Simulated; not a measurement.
# S7P2Hg2, PBE with spin-orbit coupling: a self-consistent calculation at fixed positions

Program: an electronic-structure code (development build), plane waves with its own PAW datasets. The cell matches entry 1537460 of the Crystallography Open Database, at 1.018 times its volume per atom.

## Input

Lengths are in Å, energies in eV and positions fractional. Keys for the starting density, mixing and convergence are left out.

```yaml
crystal:
  lattice:
    - [0.0, 5.861426, 0.0]
    - [5.47566, -2.930713, 0.0]
    - [1.955374, 0.0, -7.942901]
  atoms:
    - { symbol: S, position: [0.7886, 0.0526, 0.7638] }
    - { symbol: S, position: [0.736, 0.9474, 0.2362] }
    - { symbol: S, position: [0.6253, 0.5186, 0.6437] }
    - { symbol: S, position: [0.1067, 0.4814, 0.3563] }
    - { symbol: P, position: [0.9208, 0.8262, 0.7056] }
    - { symbol: P, position: [0.0946, 0.1738, 0.2944] }
    - { symbol: Hg, position: [0.2092, 0.4184, 0.8025] }
    - { symbol: Hg, position: [0.7908, 0.5816, 0.1975] }
    - { symbol: S, position: [0.1217, 0.7466, 0.8926] }
    - { symbol: S, position: [0.3751, 0.2534, 0.1074] }
    - { symbol: S, position: [0.2188, 0.0, 0.5] }
kpoints:
  mp_grid: { grid: [4, 4, 3], shift: [0.0, 0.5, 0.0] }
magnetization:
  noncollinear: true
  spin_orbit: true
scf:
  occupations: { method: fermi_dirac }
hamiltonian:
  pseudopotentials: { kind: paw_fr }
  xc: pbe
basis:
  ecutwfc: 420
```

## Result

- Free energy: -35535.9140 eV per cell, -3230.5376 eV per atom (its zero depends on the PAW datasets)
- Energy extrapolated to zero smearing: -35535.9139 eV per cell
- Valence electrons: 92
- k-points at the start of the run: 16
- Spin: spinor wavefunctions, with every site's spin moment under 0.01 μB

Electrons near each atom are the smooth valence density's integral over a sphere (radii in Å: S 1.32, P 1.39, Hg 1.40). The spheres may overlap, only waves up to 11 Å⁻¹ are summed, and the values aren't ionic charges.

| Atom | Electrons |
|---|---|
| S 1 | 5.41 |
| S 2 | 5.41 |
| S 3 | 5.41 |
| S 4 | 5.41 |
| P 5 | 5.53 |
| P 6 | 5.53 |
| Hg 7 | 18.56 |
| Hg 8 | 18.56 |
| S 9 | 5.41 |
| S 10 | 5.41 |
| S 11 | 5.48 |

Long-wave Fourier components of the smooth valence density, as its integral over the cell times exp(-iG·r), in electrons:

| h k l | d, Å | Re | Im |
|---|---|---|---|
| 0 0 1 | 7.943 | 6.96 | 0.00 |
| 0 1 0 | 5.317 | -22.3 | 0.00 |
| 1 0 0 | 5.133 | 16.1 | -1.58 |
| 1 -1 0 | 5.133 | 16.1 | -1.58 |
| 0 1 1 | 5.006 | -2.19 | 0.00 |
| 1 0 1 | 4.558 | 22.2 | 0.33 |
| 1 -1 -1 | 4.558 | 22.2 | 0.33 |
| 1 0 -1 | 4.101 | -20.7 | -0.33 |
| 1 -1 1 | 4.101 | -20.7 | -0.33 |
| 0 1 -1 | 3.999 | -14.2 | 0.00 |
| 0 0 2 | 3.971 | -31.8 | 0.00 |
| 0 1 2 | 3.624 | 21.6 | 0.00 |
| 1 0 2 | 3.333 | 12.8 | -0.85 |
| 1 -1 -2 | 3.333 | 12.8 | -0.85 |

This state isn't known to be the ground state.
